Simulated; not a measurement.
# Se4Mo2, HSE06: a self-consistent calculation at fixed positions

Program: an electronic-structure code (development build), plane waves with its own PAW datasets. The cell is strained, with displaced atoms. It was generated, and needn't be a real material.

## Input

Lengths are in Å, energies in eV and positions fractional. Keys for the starting density, mixing and convergence are left out.

```yaml
crystal:
  lattice:
    - [1.701337, 2.876418, -0.02908]
    - [-1.682455, 2.865517, 0.058014]
    - [-0.341701, 0.065539, 12.864707]
  atoms:
    - { symbol: Se, position: [0.308044, 0.378686, 0.606632], spin: 0.0 }
    - { symbol: Se, position: [0.599591, 0.781265, 0.112913], spin: 0.0 }
    - { symbol: Se, position: [0.224532, 0.338604, 0.867314], spin: 0.0 }
    - { symbol: Se, position: [0.692205, 0.645367, 0.364461], spin: 0.0 }
    - { symbol: Mo, position: [0.224052, 0.405391, 0.249573], spin: 2.0 }
    - { symbol: Mo, position: [0.610773, 0.699115, 0.757503], spin: 2.0 }
kpoints:
  mp_grid: { grid: [4, 4, 1], shift: [0, 0, 0] }
magnetization:
  spin_polarized: true
scf:
  occupations: { method: fermi_dirac }
hamiltonian:
  pseudopotentials: { kind: paw }
  xc: hse06
basis:
  ecutwfc: 420
```

## Result

The hybrid ran on the mesh above. Its free energy and density were then corrected to a 6×6×2 mesh, by adding the change that a PBE run showed between the two meshes.

- Free energy: -31799.6746 eV per cell, -5299.9458 eV per atom (its zero depends on the PAW datasets)
- Valence electrons: 92
- k-points at the start of the run: 10
- Spin: collinear, with every site's spin moment under 0.01 μB

Electrons near each atom are the smooth valence density's integral over a sphere (radii in Å: Se 1.40, Mo 1.40). The spheres may overlap, only waves up to 11 Å⁻¹ are summed, and the values aren't ionic charges.

| Atom | Electrons |
|---|---|
| Se 1 | 14.89 |
| Se 2 | 15.04 |
| Se 3 | 15.47 |
| Se 4 | 15.45 |
| Mo 5 | 12.89 |
| Mo 6 | 12.81 |

Long-wave Fourier components of the smooth valence density, as its integral over the cell times exp(-iG·r), in electrons:

| h k l | d, Å | Re | Im |
|---|---|---|---|
| 0 0 1 | 12.851 | 0.49 | -0.68 |
| 0 0 2 | 6.426 | -21.8 | 1.42 |
| 0 0 3 | 4.284 | -2.45 | 1.43 |
| 0 0 4 | 3.213 | -26.8 | -15.0 |
| 1 0 0 | 2.922 | -19.1 | -6.84 |
| 0 1 0 | 2.904 | -26.3 | 5.38 |
| 1 0 -1 | 2.874 | -13.6 | -1.43 |
| 1 1 0 | 2.871 | -34.9 | -3.90 |
| 0 1 1 | 2.864 | 21.1 | 0.74 |
| 1 0 1 | 2.825 | 13.1 | -0.40 |
| 1 1 1 | 2.808 | -14.0 | -2.87 |
| 0 1 -1 | 2.803 | -5.33 | 3.85 |
| 1 1 -1 | 2.796 | 2.78 | -6.34 |
| 1 0 -2 | 2.701 | 5.46 | -8.30 |

This state isn't known to be the ground state.
